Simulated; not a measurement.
# Ta2Si6Re2, PBE: a self-consistent calculation at fixed positions

Program: an electronic-structure code (development build), plane waves with its own PAW datasets. The cell is a known structure type with other elements put in, at an estimated volume. It was generated, and needn't be a real material.

## Input

Lengths are in Å, energies in eV and positions fractional. Keys for the starting density, mixing and convergence are left out.

```yaml
crystal:
  lattice:
    - [5.590125, 0.0, 0.0]
    - [-2.795062, 4.841193, 0.0]
    - [0.0, 0.0, 5.603322]
  atoms:
    - { symbol: Ta, position: [0.3333, 0.6667, 0.25] }
    - { symbol: Ta, position: [0.6666, 0.3333, 0.75] }
    - { symbol: Si, position: [0.774, 0.548, 0.25] }
    - { symbol: Si, position: [0.226, 0.774, 0.75] }
    - { symbol: Si, position: [0.452, 0.226, 0.25] }
    - { symbol: Si, position: [0.226, 0.452, 0.75] }
    - { symbol: Si, position: [0.774, 0.226, 0.25] }
    - { symbol: Si, position: [0.548, 0.774, 0.75] }
    - { symbol: Re, position: [0.0, 0.0, 0.0] }
    - { symbol: Re, position: [0.0, 0.0, 0.5] }
kpoints:
  mp_grid: { grid: [4, 4, 3], shift: [0.0, 0.0, 0.0] }
magnetization:
  spin_polarized: false
scf:
  occupations: { method: gaussian, width: 0.0176 }
  lower_state_search: "off"
hamiltonian:
  pseudopotentials: { kind: paw }
  xc: pbe
basis:
  ecutwfc: 420
```

## Result

- Free energy: -45397.6918 eV per cell, -4539.7692 eV per atom (its zero depends on the PAW datasets)
- Energy extrapolated to zero smearing: -45397.6909 eV per cell
- Valence electrons: 80
- k-points at the start of the run: 14
- Spin: not polarised

Electrons near each atom are the smooth valence density's integral over a sphere (radii in Å: Ta 1.40, Si 1.40, Re 1.40). The spheres may overlap, only waves up to 11 Å⁻¹ are summed, and the values aren't ionic charges.

| Atom | Electrons |
|---|---|
| Ta 1 | 10.96 |
| Ta 2 | 10.96 |
| Si 3 | 4.79 |
| Si 4 | 4.79 |
| Si 5 | 4.79 |
| Si 6 | 4.79 |
| Si 7 | 4.79 |
| Si 8 | 4.79 |
| Re 9 | 13.72 |
| Re 10 | 13.72 |

Long-wave Fourier components of the smooth valence density, as its integral over the cell times exp(-iG·r), in electrons:

| h k l | d, Å | Re | Im |
|---|---|---|---|
| 0 1 0 | 4.841 | 10.4 | 0.00 |
| 1 0 0 | 4.841 | 10.4 | 0.00 |
| 1 -1 0 | 4.841 | 10.4 | 0.00 |
| 0 1 1 | 3.663 | 7.75 | 0.00 |
| 0 1 -1 | 3.663 | -7.75 | 0.00 |
| 1 0 1 | 3.663 | -7.74 | 0.00 |
| 1 0 -1 | 3.663 | 7.74 | 0.00 |
| 1 -1 1 | 3.663 | 7.74 | 0.00 |
| 1 -1 -1 | 3.663 | -7.74 | 0.00 |
| 0 0 2 | 2.802 | -2.36 | 0.00 |
| 1 1 0 | 2.795 | 27.6 | 0.00 |
| 1 -2 0 | 2.795 | 27.6 | 0.00 |
| 2 -1 0 | 2.795 | 27.6 | 0.01 |
| 0 1 2 | 2.425 | 18.3 | 0.00 |

This state isn't known to be the ground state.
